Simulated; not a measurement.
# GeRbI3, PBE: a self-consistent calculation at fixed positions

Program: an electronic-structure code (development build), plane waves with its own PAW datasets. The cell matches entry 1535399 of the Crystallography Open Database, at 1.004 times its volume per atom.

## Input

Lengths are in Å, energies in eV and positions fractional. Keys for the starting density, mixing and convergence are left out.

```yaml
crystal:
  lattice:
    - [6.002166, 0.0, 0.0]
    - [0.0, 6.002166, 0.0]
    - [0.0, 0.0, 6.002166]
  atoms:
    - { symbol: Ge, position: [0.0, 0.0, 0.0] }
    - { symbol: Rb, position: [0.5, 0.5, 0.5] }
    - { symbol: I, position: [0.5, 0.0, 0.0] }
    - { symbol: I, position: [0.0, 0.5, 0.0] }
    - { symbol: I, position: [0.0, 0.0, 0.5] }
kpoints:
  mp_grid: { grid: [3, 3, 3], shift: [0.0, 0.0, 0.0] }
magnetization:
  spin_polarized: false
scf:
  occupations: { method: fermi_dirac }
  lower_state_search: "off"
hamiltonian:
  pseudopotentials: { kind: paw }
  xc: pbe
basis:
  ecutwfc: 420
```

## Result

- Free energy: -30105.1875 eV per cell, -6021.0375 eV per atom (its zero depends on the PAW datasets)
- Energy extrapolated to zero smearing: -30105.1875 eV per cell
- Valence electrons: 74
- k-points at the start of the run: 4
- Spin: not polarised

Electrons near each atom are the smooth valence density's integral over a sphere (radii in Å: Ge 1.40, Rb 1.40, I 1.40). The spheres may overlap, only waves up to 11 Å⁻¹ are summed, and the values aren't ionic charges.

| Atom | Electrons |
|---|---|
| Ge 1 | 12.47 |
| Rb 2 | 7.42 |
| I 3 | 15.06 |
| I 4 | 15.06 |
| I 5 | 15.06 |

Long-wave Fourier components of the smooth valence density, as the integral over the cell of the density times exp(-iG·r), in electrons:

| h k l | d, Å | Re | Im |
|---|---|---|---|
| 0 0 1 | 6.002 | 20.0 | 0.00 |
| 0 1 0 | 6.002 | 20.0 | 0.00 |
| 1 0 0 | 6.002 | 20.0 | 0.00 |
| 0 1 1 | 4.244 | 4.03 | 0.00 |
| 0 1 -1 | 4.244 | 4.03 | 0.00 |
| 1 0 1 | 4.244 | 4.03 | 0.00 |
| 1 0 -1 | 4.244 | 4.03 | 0.00 |
| 1 1 0 | 4.244 | 4.03 | 0.00 |
| 1 -1 0 | 4.244 | 4.03 | 0.00 |
| 1 1 1 | 3.465 | -28.6 | 0.00 |
| 1 1 -1 | 3.465 | -28.6 | 0.00 |
| 1 -1 1 | 3.465 | -28.6 | 0.00 |
| 1 -1 -1 | 3.465 | -28.6 | 0.00 |
| 0 0 2 | 3.001 | 44.0 | 0.00 |

This state isn't known to be the ground state.
